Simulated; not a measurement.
# Hf2Cd2Pt8, r2SCAN: a self-consistent calculation at fixed positions

Program: an electronic-structure code (development build), plane waves with its own PAW datasets. The cell is disordered. It was generated, and needn't be a real material.

## Input

Lengths are in Å, energies in eV and positions fractional. Keys for the starting density, mixing and convergence are left out.

```yaml
crystal:
  lattice:
    - [6.138429, -0.353971, -0.002983]
    - [-1.252287, 5.598751, -0.527364]
    - [0.485809, 0.554998, 6.528798]
  atoms:
    - { symbol: Hf, position: [0.318944, 0.611674, 0.069948] }
    - { symbol: Hf, position: [0.805679, 0.903092, 0.091534] }
    - { symbol: Cd, position: [0.296246, 0.1052, 0.959736] }
    - { symbol: Cd, position: [0.634343, 0.585276, 0.657736] }
    - { symbol: Pt, position: [0.763688, 0.236771, 0.810411] }
    - { symbol: Pt, position: [0.641471, 0.042259, 0.469794] }
    - { symbol: Pt, position: [0.031695, 0.688472, 0.796452] }
    - { symbol: Pt, position: [0.330356, 0.251068, 0.44826] }
    - { symbol: Pt, position: [0.980126, 0.374746, 0.355851] }
    - { symbol: Pt, position: [0.643028, 0.384953, 0.159793] }
    - { symbol: Pt, position: [0.986752, 0.879192, 0.46194] }
    - { symbol: Pt, position: [0.306952, 0.685758, 0.492013] }
kpoints:
  mp_grid: { grid: [3, 3, 3], shift: [0.0, 0.0, 0.0] }
magnetization:
  spin_polarized: false
scf:
  occupations: { method: fermi_dirac, width: 0.123 }
  lower_state_search: "off"
hamiltonian:
  pseudopotentials: { kind: paw }
  xc: r2scan
basis:
  ecutwfc: 500
```

## Result

- Free energy: -148296.7049 eV per cell, -12358.0587 eV per atom (its zero depends on the PAW datasets)
- Energy extrapolated to zero smearing: -148296.5052 eV per cell
- Valence electrons: 236
- k-points at the start of the run: 14
- Spin: not polarised

Electrons near each atom are the smooth valence density's integral over a sphere (radii in Å: Hf 1.40, Cd 1.40, Pt 1.40). The spheres may overlap, only waves up to 11 Å⁻¹ are summed, and the values aren't ionic charges.

| Atom | Electrons |
|---|---|
| Hf 1 | 23.88 |
| Hf 2 | 23.87 |
| Cd 3 | 18.85 |
| Cd 4 | 19.07 |
| Pt 5 | 17.12 |
| Pt 6 | 17.40 |
| Pt 7 | 17.27 |
| Pt 8 | 17.24 |
| Pt 9 | 17.28 |
| Pt 10 | 17.19 |
| Pt 11 | 17.28 |
| Pt 12 | 17.43 |

Long-wave Fourier components of the smooth valence density, as its integral over the cell times exp(-iG·r), in electrons:

| h k l | d, Å | Re | Im |
|---|---|---|---|
| 0 0 1 | 6.555 | -4.79 | -11.7 |
| 1 0 0 | 5.903 | -3.48 | 8.81 |
| 0 1 0 | 5.543 | -7.01 | 8.85 |
| 1 -1 0 | 4.734 | 1.23 | -0.32 |
| 1 0 1 | 4.533 | -8.65 | 1.00 |
| 1 0 -1 | 4.253 | 2.69 | -1.42 |
| 0 1 -1 | 4.246 | 11.2 | 5.31 |
| 0 1 1 | 4.219 | -7.43 | -0.51 |
| 1 -1 1 | 3.946 | 28.3 | -8.56 |
| 1 -1 -1 | 3.738 | -19.0 | 5.23 |
| 1 1 0 | 3.583 | 22.8 | 31.0 |
| 0 0 2 | 3.277 | 42.0 | -3.49 |
| 1 1 1 | 3.191 | 20.1 | 5.70 |
| 1 1 -1 | 3.099 | -4.89 | 3.17 |

This state isn't known to be the ground state.
